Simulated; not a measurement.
# Li8O, PBE: a self-consistent calculation at fixed positions

Program: an electronic-structure code (development build), plane waves with its own PAW datasets. The system is an isolated atom, molecule or cluster in a periodic box.

## Input

Lengths are in Å, energies in eV and positions fractional. Keys for the starting density, mixing and convergence are left out.

```yaml
crystal:
  lattice:
    - [12.812594, 0.0, 0.0]
    - [0.0, 13.753868, 0.0]
    - [0.0, 0.0, 13.501784]
  atoms:
    - { symbol: Li, position: [0.606915554, 0.495820767, 0.394805497] }
    - { symbol: Li, position: [0.57664167, 0.460018581, 0.63943614] }
    - { symbol: Li, position: [0.379958602, 0.394085307, 0.460863842] }
    - { symbol: Li, position: [0.56372745, 0.353955367, 0.494076223] }
    - { symbol: Li, position: [0.437271144, 0.646044633, 0.505364838] }
    - { symbol: Li, position: [0.620041398, 0.603369229, 0.539327426] }
    - { symbol: Li, position: [0.422450374, 0.535682938, 0.36056386] }
    - { symbol: O, position: [0.499392555, 0.498550358, 0.501728659] }
    - { symbol: Li, position: [0.390960138, 0.500525153, 0.606418554] }
kpoints:
  mp_grid: { grid: [1, 1, 1], shift: [0.0, 0.0, 0.0] }
magnetization:
  spin_polarized: false
scf:
  occupations: { method: fermi_dirac }
  lower_state_search: "off"
hamiltonian:
  pseudopotentials: { kind: paw }
  xc: pbe
basis:
  ecutwfc: 420
```

## Result

- Free energy: -2199.4300 eV per cell, -244.3811 eV per atom (its zero depends on the PAW datasets)
- Energy extrapolated to zero smearing: -2199.1887 eV per cell
- Valence electrons: 30
- k-points at the start of the run: 1
- Spin: not polarised

Electrons near each atom are the smooth valence density's integral over a sphere (radii in Å: Li 1.40, O 0.95). The spheres may overlap, only waves up to 11 Å⁻¹ are summed, and the values aren't ionic charges.

| Atom | Electrons |
|---|---|
| Li 1 | 2.69 |
| Li 2 | 2.52 |
| Li 3 | 2.53 |
| Li 4 | 2.54 |
| Li 5 | 2.51 |
| Li 6 | 2.52 |
| Li 7 | 2.50 |
| O 8 | 5.62 |
| Li 9 | 2.70 |

Long-wave Fourier components of the smooth valence density, as its integral over the cell times exp(-iG·r), in electrons:

| h k l | d, Å | Re | Im |
|---|---|---|---|
| 0 1 0 | 13.754 | -25.3 | -0.24 |
| 0 0 1 | 13.502 | -25.4 | 0.06 |
| 1 0 0 | 12.813 | -24.8 | -0.04 |
| 0 1 1 | 9.635 | 21.2 | 0.12 |
| 0 1 -1 | 9.635 | 21.2 | 0.25 |
| 1 1 0 | 9.375 | 21.1 | 0.23 |
| 1 -1 0 | 9.375 | 21.0 | -0.15 |
| 1 0 1 | 9.294 | 20.5 | -0.02 |
| 1 0 -1 | 9.294 | 21.9 | 0.07 |
| 1 1 1 | 7.701 | -17.4 | -0.12 |
| 1 1 -1 | 7.701 | -18.1 | -0.22 |
| 1 -1 1 | 7.701 | -17.4 | 0.17 |
| 1 -1 -1 | 7.701 | -18.5 | 0.08 |
| 0 2 0 | 6.877 | 15.4 | 0.38 |

This state isn't known to be the ground state.
